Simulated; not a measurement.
# IrSr2O2, PBE: a self-consistent calculation at fixed positions

Program: an electronic-structure code (development build), plane waves with its own PAW datasets. The cell is a known structure type with other elements put in, at an estimated volume. It was generated, and needn't be a real material.

## Input

Lengths are in Å, energies in eV and positions fractional. Keys for the starting density, mixing and convergence are left out.

```yaml
crystal:
  lattice:
    - [0.0, 3.632301, 0.0]
    - [4.566322, 0.0, 0.0]
    - [2.283161, 1.816151, -5.710344]
  atoms:
    - { symbol: Ir, position: [0.0, 0.0, 0.0] }
    - { symbol: Sr, position: [0.265, 0.265, 0.47] }
    - { symbol: Sr, position: [0.735, 0.735, 0.53] }
    - { symbol: O, position: [0.643, 0.143, 0.714] }
    - { symbol: O, position: [0.357, 0.857, 0.286] }
kpoints:
  mp_grid: { grid: [5, 4, 3], shift: [0.5, 0.0, 0.0] }
magnetization:
  spin_polarized: false
scf:
  occupations: { method: fermi_dirac, width: 0.048 }
  lower_state_search: "off"
hamiltonian:
  pseudopotentials: { kind: paw }
  xc: pbe
basis:
  ecutwfc: 420
```

## Result

- Free energy: -20155.9173 eV per cell, -4031.1835 eV per atom (its zero depends on the PAW datasets)
- Energy extrapolated to zero smearing: -20155.8902 eV per cell
- Valence electrons: 49
- k-points at the start of the run: 31
- Spin: not polarised

Electrons near each atom are the smooth valence density's integral over a sphere (radii in Å: Ir 1.40, Sr 1.40, O 0.95). The spheres may overlap, only waves up to 11 Å⁻¹ are summed, and the values aren't ionic charges.

| Atom | Electrons |
|---|---|
| Ir 1 | 15.52 |
| Sr 2 | 8.39 |
| Sr 3 | 8.39 |
| O 4 | 5.63 |
| O 5 | 5.63 |

Long-wave Fourier components of the smooth valence density, as its integral over the cell times exp(-iG·r), in electrons:

| h k l | d, Å | Re | Im |
|---|---|---|---|
| 0 0 1 | 5.710 | -2.98 | 0.00 |
| 0 1 0 | 4.240 | 18.1 | 0.00 |
| 0 1 1 | 4.240 | 18.1 | 0.00 |
| 1 0 0 | 3.461 | 4.35 | 0.00 |
| 1 0 1 | 3.461 | 4.35 | 0.00 |
| 0 1 2 | 2.924 | 3.97 | 0.00 |
| 0 1 -1 | 2.924 | 3.97 | 0.00 |
| 0 0 2 | 2.855 | 9.93 | 0.00 |
| 1 1 1 | 2.843 | 9.49 | 0.00 |
| 1 -1 0 | 2.843 | 9.49 | 0.00 |
| 1 0 2 | 2.628 | 18.4 | 0.00 |
| 1 0 -1 | 2.628 | 18.4 | 0.00 |
| 1 1 0 | 2.545 | 2.84 | 0.00 |
| 1 1 2 | 2.545 | 2.84 | 0.00 |

This state isn't known to be the ground state.
